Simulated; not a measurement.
# Mo2As4, r2SCAN: a self-consistent calculation at fixed positions

Program: an electronic-structure code (development build), plane waves with its own PAW datasets. The cell is strained, with displaced atoms. It was generated, and needn't be a real material.

## Input

Lengths are in Å, energies in eV and positions fractional. Keys for the starting density, mixing and convergence are left out.

```yaml
crystal:
  lattice:
    - [0.003503, 3.120981, 0.005934]
    - [4.679238, -1.555679, 0.065764]
    - [-0.875228, 1.547597, -6.73707]
  atoms:
    - { symbol: Mo, position: [0.903474, 0.389956, 0.708074] }
    - { symbol: Mo, position: [0.1137, 0.584658, 0.283363] }
    - { symbol: As, position: [0.168881, 0.269513, 0.953113] }
    - { symbol: As, position: [0.83116, 0.757127, 0.030686] }
    - { symbol: As, position: [0.546856, 0.813932, 0.603281] }
    - { symbol: As, position: [0.393843, 0.199255, 0.37282] }
kpoints:
  mp_grid: { grid: [6, 4, 3], shift: [0.0, 0.5, 0.5] }
magnetization:
  spin_polarized: false
scf:
  occupations: { method: cold, width: 0.0183 }
  lower_state_search: "off"
hamiltonian:
  pseudopotentials: { kind: paw }
  xc: r2scan
basis:
  ecutwfc: 500
```

## Result

- Free energy: -29393.8536 eV per cell, -4898.9756 eV per atom (its zero depends on the PAW datasets)
- Energy extrapolated to zero smearing: -29393.8535 eV per cell
- Valence electrons: 88
- k-points at the start of the run: 36
- Spin: not polarised

Electrons near each atom are the smooth valence density's integral over a sphere (radii in Å: Mo 1.40, As 1.40). The spheres may overlap, only waves up to 11 Å⁻¹ are summed, and the values aren't ionic charges.

| Atom | Electrons |
|---|---|
| Mo 1 | 12.98 |
| Mo 2 | 12.93 |
| As 3 | 14.60 |
| As 4 | 14.36 |
| As 5 | 14.20 |
| As 6 | 14.29 |

Long-wave Fourier components of the smooth valence density, as the integral over the cell of the density times exp(-iG·r), in electrons:

| h k l | d, Å | Re | Im |
|---|---|---|---|
| 0 0 1 | 6.726 | 0.32 | -0.33 |
| 0 1 0 | 4.633 | -9.75 | -1.71 |
| 0 1 -1 | 4.100 | -5.54 | -0.48 |
| 0 1 1 | 3.583 | -1.64 | 0.62 |
| 0 0 2 | 3.363 | 6.10 | 1.53 |
| 0 1 -2 | 2.929 | -12.1 | 5.58 |
| 1 0 0 | 2.920 | 4.36 | -3.89 |
| 1 -1 1 | 2.913 | 3.80 | -3.00 |
| 1 -1 0 | 2.862 | 4.29 | 3.92 |
| 1 0 1 | 2.861 | 8.60 | 2.83 |
| 0 1 2 | 2.553 | 31.0 | 2.83 |
| 1 0 -1 | 2.528 | 27.0 | 1.23 |
| 1 -1 2 | 2.518 | 36.1 | 7.28 |
| 1 -1 -1 | 2.421 | 28.1 | 1.67 |

This state isn't known to be the ground state.
